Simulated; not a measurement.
# Ni4Ga4AgY, r2SCAN: a self-consistent calculation at fixed positions

Program: an electronic-structure code (development build), plane waves with its own PAW datasets. The cell is a stack of two films. It was generated, and needn't be a real material.

## Input

Lengths are in Å, energies in eV and positions fractional. Keys for the starting density, mixing and convergence are left out.

```yaml
crystal:
  lattice:
    - [3.298039, 0.048269, -0.002517]
    - [0.048269, 3.279077, -0.024491]
    - [-0.010963, -0.106661, 14.223881]
  atoms:
    - { symbol: Ni, position: [0.326785, 0.325014, 0.045879] }
    - { symbol: Ni, position: [0.323114, 0.382718, 0.21261] }
    - { symbol: Ni, position: [0.314783, 0.330512, 0.351429] }
    - { symbol: Ni, position: [0.277708, 0.406942, 0.509189] }
    - { symbol: Ga, position: [0.731139, 0.838578, 0.114278] }
    - { symbol: Ga, position: [0.759798, 0.925527, 0.294134] }
    - { symbol: Ga, position: [0.760717, 0.854615, 0.448877] }
    - { symbol: Ga, position: [0.789611, 0.811133, 0.604286] }
    - { symbol: Ag, position: [0.221322, 0.513703, 0.756449] }
    - { symbol: "Y", position: [0.675545, 0.936551, 0.903603] }
kpoints:
  mp_grid: { grid: [6, 6, 2], shift: [0.0, 0.0, 0.0] }
magnetization:
  spin_polarized: false
scf:
  occupations: { method: fermi_dirac, width: 0.0302 }
  lower_state_search: "off"
hamiltonian:
  pseudopotentials: { kind: paw }
  xc: r2scan
basis:
  ecutwfc: 500
```

## Result

- Free energy: -50003.9113 eV per cell, -5000.3911 eV per atom (its zero depends on the PAW datasets)
- Energy extrapolated to zero smearing: -50003.9030 eV per cell
- Valence electrons: 154
- k-points at the start of the run: 40
- Spin: not polarised

Electrons near each atom are the smooth valence density's integral over a sphere (radii in Å: Ni 1.38, Ga 1.40, Ag 1.40, Y 1.40). The spheres may overlap, only waves up to 11 Å⁻¹ are summed, and the values aren't ionic charges.

| Atom | Electrons |
|---|---|
| Ni 1 | 17.78 |
| Ni 2 | 18.19 |
| Ni 3 | 18.51 |
| Ni 4 | 17.92 |
| Ga 5 | 12.27 |
| Ga 6 | 12.79 |
| Ga 7 | 12.66 |
| Ga 8 | 12.11 |
| Ag 9 | 18.08 |
| Y 10 | 8.94 |

Long-wave Fourier components of the smooth valence density, as its integral over the cell times exp(-iG·r), in electrons:

| h k l | d, Å | Re | Im |
|---|---|---|---|
| 0 0 1 | 14.223 | -13.8 | -27.8 |
| 0 0 2 | 7.111 | 0.98 | -2.47 |
| 0 0 3 | 4.741 | -4.43 | -11.5 |
| 0 0 4 | 3.556 | 15.2 | -18.3 |
| 1 0 0 | 3.297 | -18.9 | -22.9 |
| 0 1 0 | 3.278 | -21.0 | -10.4 |
| 1 0 -1 | 3.213 | -4.83 | -16.2 |
| 1 0 1 | 3.211 | -10.0 | 13.2 |
| 0 1 -1 | 3.204 | 22.4 | -1.93 |
| 0 1 1 | 3.184 | -14.1 | -11.0 |
| 0 1 -2 | 2.994 | 0.56 | -6.79 |
| 1 0 -2 | 2.993 | -5.62 | 9.24 |
| 1 0 2 | 2.990 | -1.02 | 6.98 |
| 0 1 2 | 2.960 | 14.7 | 4.98 |

This state isn't known to be the ground state.
